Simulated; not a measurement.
# LaIn, r2SCAN: a self-consistent calculation at fixed positions

Program: an electronic-structure code (development build), plane waves with its own PAW datasets. The cell is a known structure type with other elements put in, then strained and with its atoms displaced. It was generated, and needn't be a real material.

## Input

Lengths are in Å, energies in eV and positions fractional. Keys for the starting density, mixing and convergence are left out.

```yaml
crystal:
  lattice:
    - [-0.047055, 3.137603, 3.214381]
    - [3.163641, -0.054549, 3.221875]
    - [3.135514, 3.11697, -0.026422]
  atoms:
    - { symbol: La, position: [0.948175, 0.061208, 0.045076] }
    - { symbol: In, position: [0.508944, 0.453738, 0.567602] }
kpoints:
  mp_grid: { grid: [5, 5, 5], shift: [0.0, 0.0, 0.5] }
magnetization:
  spin_polarized: false
scf:
  occupations: { method: fermi_dirac, width: 0.0568 }
  lower_state_search: "off"
hamiltonian:
  pseudopotentials: { kind: paw }
  xc: r2scan
basis:
  ecutwfc: 500
```

## Result

- Free energy: -11876.5380 eV per cell, -5938.2690 eV per atom (its zero depends on the PAW datasets)
- Energy extrapolated to zero smearing: -11876.5244 eV per cell
- Valence electrons: 24
- k-points at the start of the run: 63
- Spin: not polarised

Electrons near each atom are the smooth valence density's integral over a sphere (radii in Å: La 1.40, In 1.40). The spheres may overlap, only waves up to 11 Å⁻¹ are summed, and the values aren't ionic charges.

| Atom | Electrons |
|---|---|
| La 1 | 8.23 |
| In 2 | 11.64 |

Long-wave Fourier components of the smooth valence density, as its integral over the cell times exp(-iG·r), in electrons:

| h k l | d, Å | Re | Im |
|---|---|---|---|
| 0 1 0 | 3.714 | -3.54 | -4.63 |
| 1 0 0 | 3.702 | -3.80 | 2.25 |
| 0 0 1 | 3.669 | -2.98 | 2.18 |
| 1 1 1 | 3.629 | -3.70 | -0.10 |
| 1 1 0 | 3.231 | 12.2 | 1.63 |
| 0 1 1 | 3.172 | 11.2 | -3.63 |
| 1 0 1 | 3.154 | 11.2 | -3.52 |
| 1 0 -1 | 2.271 | 7.01 | 3.27 |
| 0 1 -1 | 2.269 | 6.39 | 3.42 |
| 1 -1 0 | 2.264 | 6.85 | -0.45 |
| 1 2 1 | 2.257 | 7.11 | -0.90 |
| 2 1 1 | 2.245 | 7.47 | -1.38 |
| 1 1 2 | 2.210 | 6.07 | -4.32 |
| 1 2 0 | 1.948 | -2.73 | -2.84 |

This state isn't known to be the ground state.
